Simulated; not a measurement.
# Na4OI, a composed functional: a self-consistent calculation at fixed positions

Program: an electronic-structure code (development build), plane waves with its own PAW datasets. The cell is a crystal's, with a point defect. It was generated, and needn't be a real material.

## Input

Lengths are in Å, energies in eV and positions fractional. Keys for the starting density, mixing and convergence are left out.

```yaml
crystal:
  lattice:
    - [0.085778, 4.590776, -0.023298]
    - [4.58851, 0.085778, -0.149108]
    - [2.592438, 2.378166, -8.029981]
  atoms:
    - { symbol: Na, position: [0.498419, 0.005708, 0.003949] }
    - { symbol: Na, position: [0.989581, 0.495406, 0.994701] }
    - { symbol: Na, position: [0.153631, 0.143097, 0.71358] }
    - { symbol: Na, position: [0.863179, 0.85561, 0.275091] }
    - { symbol: O, position: [0.012105, 0.976111, 0.000359] }
    - { symbol: I, position: [0.343173, 0.31657, 0.308275] }
kpoints:
  mp_grid: { grid: [3, 3, 1], shift: [0, 0, 0] }
magnetization:
  spin_polarized: false
scf:
  occupations: { method: fermi_dirac }
hamiltonian:
  pseudopotentials: { kind: paw }
  xc:
    exchange: pbe
    correlation: pbe
    exx: [{ coeff: 0.237, omega: 0.865 }, { coeff: 0.04 }]
total_charge: -1
basis:
  ecutwfc: 420
```

## Result

The hybrid ran on the mesh above. Its free energy and density were then corrected to a 4×4×3 mesh, by adding the change that a PBE run showed between the two meshes.

- Free energy: -14028.1609 eV per cell, -2338.0268 eV per atom (its zero depends on the PAW datasets)
- Valence electrons: 60
- k-points at the start of the run: 5
- Spin: not polarised

Electrons near each atom are the smooth valence density's integral over a sphere (radii in Å: Na 1.40, O 0.95, I 1.40). The spheres may overlap, only waves up to 11 Å⁻¹ are summed, and the values aren't ionic charges.

| Atom | Electrons |
|---|---|
| Na 1 | 8.44 |
| Na 2 | 8.44 |
| Na 3 | 8.32 |
| Na 4 | 8.39 |
| O 5 | 5.65 |
| I 6 | 15.21 |

Long-wave Fourier components of the smooth valence density, as its integral over the cell times exp(-iG·r), in electrons:

| h k l | d, Å | Re | Im |
|---|---|---|---|
| 0 0 1 | 7.931 | 14.0 | -14.4 |
| 0 1 1 | 4.477 | 6.01 | 9.51 |
| 1 0 1 | 4.417 | 7.78 | 10.8 |
| 1 0 0 | 4.398 | 7.45 | -11.3 |
| 0 1 0 | 4.326 | 9.43 | -11.4 |
| 0 0 2 | 3.966 | -2.76 | 7.27 |
| 0 1 2 | 3.577 | 3.59 | 3.29 |
| 1 0 2 | 3.480 | 4.06 | 3.39 |
| 1 0 -1 | 3.451 | 3.80 | -1.73 |
| 0 1 -1 | 3.356 | 3.82 | 0.57 |
| 1 1 1 | 3.303 | 15.8 | 1.84 |
| 1 -1 0 | 3.183 | 15.2 | -4.20 |
| 1 1 2 | 3.107 | -12.2 | -10.6 |
| 1 -1 -1 | 2.994 | -13.4 | 8.63 |

This state isn't known to be the ground state.
